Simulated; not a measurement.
# YGa4Ti2, PBE: a self-consistent calculation at fixed positions

Program: an electronic-structure code (development build), plane waves with its own PAW datasets. The cell is strained, with displaced atoms. It was generated, and needn't be a real material.

## Input

Lengths are in Å, energies in eV and positions fractional. Keys for the starting density, mixing and convergence are left out.

```yaml
crystal:
  lattice:
    - [-3.532003, 3.46171, 2.781429]
    - [3.493522, -3.418638, 2.681614]
    - [3.387212, 3.273846, -2.728712]
  atoms:
    - { symbol: "Y", position: [0.0118, 0.98912, 0.969004] }
    - { symbol: Ga, position: [0.310483, 0.327889, 0.603983] }
    - { symbol: Ga, position: [0.312181, 0.713108, 0.014551] }
    - { symbol: Ga, position: [0.751449, 0.701331, 0.416297] }
    - { symbol: Ga, position: [0.72679, 0.312954, 0.023309] }
    - { symbol: Ti, position: [0.741165, 0.249272, 0.512424] }
    - { symbol: Ti, position: [0.264574, 0.763827, 0.488586] }
kpoints:
  mp_grid: { grid: [4, 4, 4], shift: [0.5, 0.0, 0.0] }
magnetization:
  spin_polarized: false
scf:
  occupations: { method: gaussian, width: 0.2914 }
  lower_state_search: "off"
hamiltonian:
  pseudopotentials: { kind: paw }
  xc: pbe
basis:
  ecutwfc: 420
```

## Result

- Free energy: -23983.2639 eV per cell, -3426.1806 eV per atom (its zero depends on the PAW datasets)
- Energy extrapolated to zero smearing: -23983.1469 eV per cell
- Valence electrons: 87
- k-points at the start of the run: 32
- Spin: not polarised

Electrons near each atom are the smooth valence density's integral over a sphere (radii in Å: Y 1.40, Ga 1.40, Ti 1.40). The spheres may overlap, only waves up to 11 Å⁻¹ are summed, and the values aren't ionic charges.

| Atom | Electrons |
|---|---|
| Y 1 | 8.95 |
| Ga 2 | 12.09 |
| Ga 3 | 12.16 |
| Ga 4 | 12.24 |
| Ga 5 | 12.20 |
| Ti 6 | 10.92 |
| Ti 7 | 10.97 |

Long-wave Fourier components of the smooth valence density, as its integral over the cell times exp(-iG·r), in electrons:

| h k l | d, Å | Re | Im |
|---|---|---|---|
| 1 -1 0 | 4.915 | -8.56 | -3.10 |
| 0 0 1 | 4.711 | -7.94 | 0.14 |
| 1 0 -1 | 4.305 | -4.70 | -0.89 |
| 1 0 0 | 4.273 | -3.49 | 0.93 |
| 0 1 0 | 4.249 | -6.59 | 1.78 |
| 0 1 -1 | 4.210 | -5.00 | -0.95 |
| 1 -1 -1 | 3.438 | -7.77 | -2.33 |
| 1 -1 1 | 3.365 | -12.1 | 6.27 |
| 1 1 -1 | 2.731 | 25.7 | -5.52 |
| 2 -1 -1 | 2.729 | 5.40 | -0.16 |
| 2 -1 0 | 2.702 | 18.9 | -3.21 |
| 1 -2 0 | 2.684 | 7.67 | -0.31 |
| 1 -2 1 | 2.657 | 18.9 | -1.03 |
| 1 0 -2 | 2.642 | 9.82 | -3.50 |

This state isn't known to be the ground state.
